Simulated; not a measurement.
# K2Cu2ZrHfS6, PBE: a self-consistent calculation at fixed positions

Program: an electronic-structure code (development build), plane waves with its own PAW datasets. The cell is a crystal's, with a point defect. It was generated, and needn't be a real material.

## Input

Lengths are in Å, energies in eV and positions fractional. Keys for the starting density, mixing and convergence are left out.

```yaml
crystal:
  lattice:
    - [3.868417, 0.089501, -0.024808]
    - [1.765524, -7.431536, -0.083133]
    - [0.065181, -0.098599, -9.681083]
  atoms:
    - { symbol: K, position: [0.732783, 0.518518, 0.747646] }
    - { symbol: K, position: [0.251443, 0.504687, 0.243043] }
    - { symbol: Cu, position: [0.475842, 0.086973, 0.754009] }
    - { symbol: Cu, position: [0.524289, 0.915788, 0.249752] }
    - { symbol: Zr, position: [0.998215, 0.003266, 0.000215] }
    - { symbol: Hf, position: [0.990569, 0.999025, 0.496225] }
    - { symbol: S, position: [0.074729, 0.872555, 0.754457] }
    - { symbol: S, position: [0.93358, 0.125846, 0.2473] }
    - { symbol: S, position: [0.371773, 0.243574, 0.949945] }
    - { symbol: S, position: [0.616559, 0.762294, 0.4523] }
    - { symbol: S, position: [0.629326, 0.761076, 0.046004] }
    - { symbol: S, position: [0.38004, 0.230163, 0.547027] }
kpoints:
  mp_grid: { grid: [5, 3, 2], shift: [0.5, 0.5, 0.5] }
magnetization:
  spin_polarized: false
scf:
  occupations: { method: fermi_dirac }
  lower_state_search: "off"
hamiltonian:
  pseudopotentials: { kind: paw }
  xc: pbe
basis:
  ecutwfc: 420
```

## Result

- Free energy: -41658.4101 eV per cell, -3471.5342 eV per atom (its zero depends on the PAW datasets)
- Energy extrapolated to zero smearing: -41658.4092 eV per cell
- Valence electrons: 130
- k-points at the start of the run: 15
- Spin: not polarised

Electrons near each atom are the smooth valence density's integral over a sphere (radii in Å: K 1.40, Cu 1.40, Zr 1.40, Hf 1.40, S 1.32). The spheres may overlap, only waves up to 11 Å⁻¹ are summed, and the values aren't ionic charges.

| Atom | Electrons |
|---|---|
| K 1 | 7.80 |
| K 2 | 7.81 |
| Cu 3 | 18.71 |
| Cu 4 | 18.70 |
| Zr 5 | 9.91 |
| Hf 6 | 23.80 |
| S 7 | 5.40 |
| S 8 | 5.43 |
| S 9 | 5.38 |
| S 10 | 5.41 |
| S 11 | 5.37 |
| S 12 | 5.41 |

Long-wave Fourier components of the smooth valence density, as its integral over the cell times exp(-iG·r), in electrons:

| h k l | d, Å | Re | Im |
|---|---|---|---|
| 0 0 1 | 9.679 | -12.7 | -0.47 |
| 0 1 0 | 7.469 | 58.7 | 0.88 |
| 0 1 1 | 5.972 | 2.75 | -1.17 |
| 0 1 -1 | 5.857 | -29.5 | 0.18 |
| 0 0 2 | 4.840 | -11.4 | 1.33 |
| 0 1 2 | 4.099 | 8.47 | 1.58 |
| 0 1 -2 | 4.025 | 7.67 | -2.88 |
| 1 0 0 | 3.784 | -9.10 | 1.02 |
| 0 2 0 | 3.735 | 39.0 | -2.17 |
| 1 1 0 | 3.701 | -6.62 | 1.25 |
| 1 0 1 | 3.535 | -13.1 | -2.51 |
| 1 0 -1 | 3.514 | -11.0 | -0.24 |
| 0 2 1 | 3.508 | 10.3 | -1.51 |
| 1 1 1 | 3.478 | -17.4 | -1.21 |

This state isn't known to be the ground state.
